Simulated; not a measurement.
# Co4Sc2Sn2, r2SCAN: a self-consistent calculation at fixed positions

Program: an electronic-structure code (development build), plane waves with its own PAW datasets. The cell is disordered. It was generated, and needn't be a real material.

## Input

Lengths are in Å, energies in eV and positions fractional. Keys for the starting density, mixing and convergence are left out.

```yaml
crystal:
  lattice:
    - [5.284364, 0.73969, 0.067156]
    - [0.584329, 5.304217, -0.607456]
    - [0.292613, 0.214357, 4.539338]
  atoms:
    - { symbol: Co, position: [0.975557, 0.763242, 0.338387] }
    - { symbol: Co, position: [0.271192, 0.82707, 0.955117] }
    - { symbol: Co, position: [0.519123, 0.375049, 0.11443] }
    - { symbol: Co, position: [0.525816, 0.946905, 0.339271] }
    - { symbol: Sc, position: [0.287871, 0.384095, 0.636696] }
    - { symbol: Sc, position: [0.774565, 0.668871, 0.85131] }
    - { symbol: Sn, position: [0.785664, 0.137312, 0.683001] }
    - { symbol: Sn, position: [0.961172, 0.317474, 0.237825] }
kpoints:
  mp_grid: { grid: [4, 4, 4], shift: [0.5, 0.5, 0.5] }
magnetization:
  spin_polarized: false
scf:
  occupations: { method: fermi_dirac }
  lower_state_search: "off"
hamiltonian:
  pseudopotentials: { kind: paw }
  xc: r2scan
basis:
  ecutwfc: 500
```

## Result

- Free energy: -36879.7528 eV per cell, -4609.9691 eV per atom (its zero depends on the PAW datasets)
- Energy extrapolated to zero smearing: -36879.5953 eV per cell
- Valence electrons: 118
- k-points at the start of the run: 32
- Spin: not polarised

Electrons near each atom are the smooth valence density's integral over a sphere (radii in Å: Co 1.39, Sc 1.40, Sn 1.40). The spheres may overlap, only waves up to 11 Å⁻¹ are summed, and the values aren't ionic charges.

| Atom | Electrons |
|---|---|
| Co 1 | 17.01 |
| Co 2 | 16.57 |
| Co 3 | 16.96 |
| Co 4 | 16.70 |
| Sc 5 | 9.87 |
| Sc 6 | 9.96 |
| Sn 7 | 12.84 |
| Sn 8 | 12.72 |

Long-wave Fourier components of the smooth valence density, as the integral over the cell of the density times exp(-iG·r), in electrons:

| h k l | d, Å | Re | Im |
|---|---|---|---|
| 0 1 0 | 5.192 | 3.73 | 5.83 |
| 1 0 0 | 5.150 | -4.41 | 5.49 |
| 0 0 1 | 4.523 | 5.63 | -18.6 |
| 1 1 0 | 4.220 | 3.92 | 11.5 |
| 1 0 1 | 3.581 | -8.38 | -7.94 |
| 0 1 -1 | 3.558 | -12.2 | 5.19 |
| 0 1 1 | 3.280 | -7.52 | 2.25 |
| 1 -1 0 | 3.271 | -12.5 | -7.95 |
| 1 0 -1 | 3.241 | -12.2 | -9.48 |
| 1 1 1 | 3.110 | 22.2 | -5.26 |
| 1 1 -1 | 3.062 | 18.1 | -22.9 |
| 1 -1 1 | 2.809 | -9.58 | -8.02 |
| 0 2 0 | 2.596 | -17.1 | 29.3 |
| 1 2 0 | 2.592 | -2.77 | -15.8 |

This state isn't known to be the ground state. Spin polarisation was switched off, and a magnetic state may lie much lower.
